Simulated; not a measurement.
# Te4Au3I4, a composed functional: a self-consistent calculation at fixed positions

Program: an electronic-structure code (development build), plane waves with its own PAW datasets. The cell is a crystal's, with a point defect. It was generated, and needn't be a real material.

## Input

Lengths are in Å, energies in eV and positions fractional. Keys for the starting density, mixing and convergence are left out.

```yaml
crystal:
  lattice:
    - [7.082294, 0.028014, -0.076995]
    - [0.029206, 7.545814, 0.138986]
    - [-2.040972, 0.11918, 6.897669]
  atoms:
    - { symbol: Te, position: [0.693083, 0.108259, 0.999878] }
    - { symbol: Te, position: [0.353678, 0.636939, 0.524421] }
    - { symbol: Te, position: [0.328965, 0.851384, 0.99281] }
    - { symbol: Te, position: [0.655664, 0.380129, 0.452189] }
    - { symbol: Au, position: [0.4476, 0.146867, 0.265878] }
    - { symbol: Au, position: [0.540261, 0.643252, 0.271265] }
    - { symbol: Au, position: [0.54213, 0.872347, 0.783972] }
    - { symbol: I, position: [0.203209, 0.096704, 0.379563] }
    - { symbol: I, position: [0.816818, 0.597106, 0.135464] }
    - { symbol: I, position: [0.814295, 0.899, 0.618599] }
    - { symbol: I, position: [0.159713, 0.416581, 0.904] }
kpoints:
  mp_grid: { grid: [3, 3, 3], shift: [0.5, 0.5, 0.5] }
magnetization:
  spin_polarized: false
scf:
  occupations: { method: fermi_dirac }
  lower_state_search: "off"
hamiltonian:
  pseudopotentials: { kind: paw }
  xc: { exchange: { pbe: 0.33, slater: 0.67 }, correlation: pbe }
basis:
  ecutwfc: 420
```

## Result

- Free energy: -95505.2027 eV per cell, -8682.2912 eV per atom (its zero depends on the PAW datasets)
- Energy extrapolated to zero smearing: -95505.1102 eV per cell
- Valence electrons: 189
- k-points at the start of the run: 14
- Spin: not polarised

Electrons near each atom are the smooth valence density's integral over a sphere (radii in Å: Te 1.40, Au 1.40, I 1.40). The spheres may overlap, only waves up to 11 Å⁻¹ are summed, and the values aren't ionic charges.

| Atom | Electrons |
|---|---|
| Te 1 | 14.05 |
| Te 2 | 14.05 |
| Te 3 | 14.16 |
| Te 4 | 14.27 |
| Au 5 | 18.32 |
| Au 6 | 18.32 |
| Au 7 | 18.21 |
| I 8 | 15.48 |
| I 9 | 15.11 |
| I 10 | 15.10 |
| I 11 | 14.97 |

Long-wave Fourier components of the smooth valence density, as its integral over the cell times exp(-iG·r), in electrons:

| h k l | d, Å | Re | Im |
|---|---|---|---|
| 0 1 0 | 7.542 | 10.7 | 17.2 |
| 0 0 1 | 6.872 | 0.83 | -21.5 |
| 1 0 0 | 6.769 | -52.6 | 4.96 |
| 1 0 -1 | 5.741 | 9.10 | -16.8 |
| 0 1 1 | 5.176 | -13.3 | 16.5 |
| 1 1 0 | 5.083 | -17.1 | -15.5 |
| 1 -1 0 | 4.992 | -3.59 | 11.7 |
| 0 1 -1 | 4.988 | 20.5 | -12.0 |
| 1 -1 -1 | 4.602 | 15.3 | 27.0 |
| 1 1 -1 | 4.534 | -4.56 | 7.17 |
| 1 0 1 | 4.238 | 5.12 | 16.0 |
| 0 2 0 | 3.771 | 8.66 | -13.6 |
| 1 1 1 | 3.750 | -47.3 | -2.84 |
| 1 -1 1 | 3.642 | -76.4 | -5.16 |

This state isn't known to be the ground state.
